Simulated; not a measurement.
# Sc2Mn4, PBE: a self-consistent calculation at fixed positions

Program: an electronic-structure code (development build), plane waves with its own PAW datasets. The cell is a known structure type with other elements put in, then strained and with its atoms displaced. It was generated, and needn't be a real material.

## Input

Lengths are in Å, energies in eV and positions fractional. Keys for the starting density, mixing and convergence are left out.

```yaml
crystal:
  lattice:
    - [-0.011697, 3.7111, 3.721487]
    - [3.711633, 0.004425, 3.705365]
    - [3.721735, 3.70508, -0.005677]
  atoms:
    - { symbol: Sc, position: [0.002215, 0.994455, 0.002508] }
    - { symbol: Sc, position: [0.247314, 0.242129, 0.267503] }
    - { symbol: Mn, position: [0.624937, 0.638099, 0.617096] }
    - { symbol: Mn, position: [0.137169, 0.631375, 0.610022] }
    - { symbol: Mn, position: [0.623203, 0.608279, 0.143428] }
    - { symbol: Mn, position: [0.617519, 0.128475, 0.620304] }
kpoints:
  mp_grid: { grid: [4, 4, 4], shift: [0.5, 0.0, 0.5] }
magnetization:
  spin_polarized: false
scf:
  occupations: { method: fermi_dirac }
  lower_state_search: "off"
hamiltonian:
  pseudopotentials: { kind: paw }
  xc: pbe
basis:
  ecutwfc: 420
```

## Result

- Free energy: -19866.1988 eV per cell, -3311.0331 eV per atom (its zero depends on the PAW datasets)
- Energy extrapolated to zero smearing: -19866.0386 eV per cell
- Valence electrons: 82
- k-points at the start of the run: 32
- Spin: not polarised

Electrons near each atom are the smooth valence density's integral over a sphere (radii in Å: Sc 1.40, Mn 1.40). The spheres may overlap, only waves up to 11 Å⁻¹ are summed, and the values aren't ionic charges.

| Atom | Electrons |
|---|---|
| Sc 1 | 9.46 |
| Sc 2 | 9.48 |
| Mn 3 | 14.45 |
| Mn 4 | 14.45 |
| Mn 5 | 14.46 |
| Mn 6 | 14.46 |

Long-wave Fourier components of the smooth valence density, as its integral over the cell times exp(-iG·r), in electrons:

| h k l | d, Å | Re | Im |
|---|---|---|---|
| 1 0 0 | 4.303 | -10.5 | 8.13 |
| 0 0 1 | 4.293 | -12.9 | 6.80 |
| 1 1 1 | 4.285 | -8.47 | -9.94 |
| 0 1 0 | 4.278 | -8.96 | 9.58 |
| 0 1 1 | 3.723 | 0.30 | 0.61 |
| 1 1 0 | 3.716 | 1.49 | -0.30 |
| 1 0 1 | 3.706 | 2.53 | 0.46 |
| 1 0 -1 | 2.638 | 11.3 | 0.81 |
| 2 1 1 | 2.628 | 11.1 | 2.13 |
| 1 -1 0 | 2.627 | 11.0 | -0.85 |
| 1 1 2 | 2.626 | 11.0 | 1.52 |
| 1 2 1 | 2.622 | 11.1 | 1.44 |
| 0 1 -1 | 2.620 | 11.1 | -2.95 |
| 1 -1 -1 | 2.248 | 16.7 | 15.7 |

This state isn't known to be the ground state.
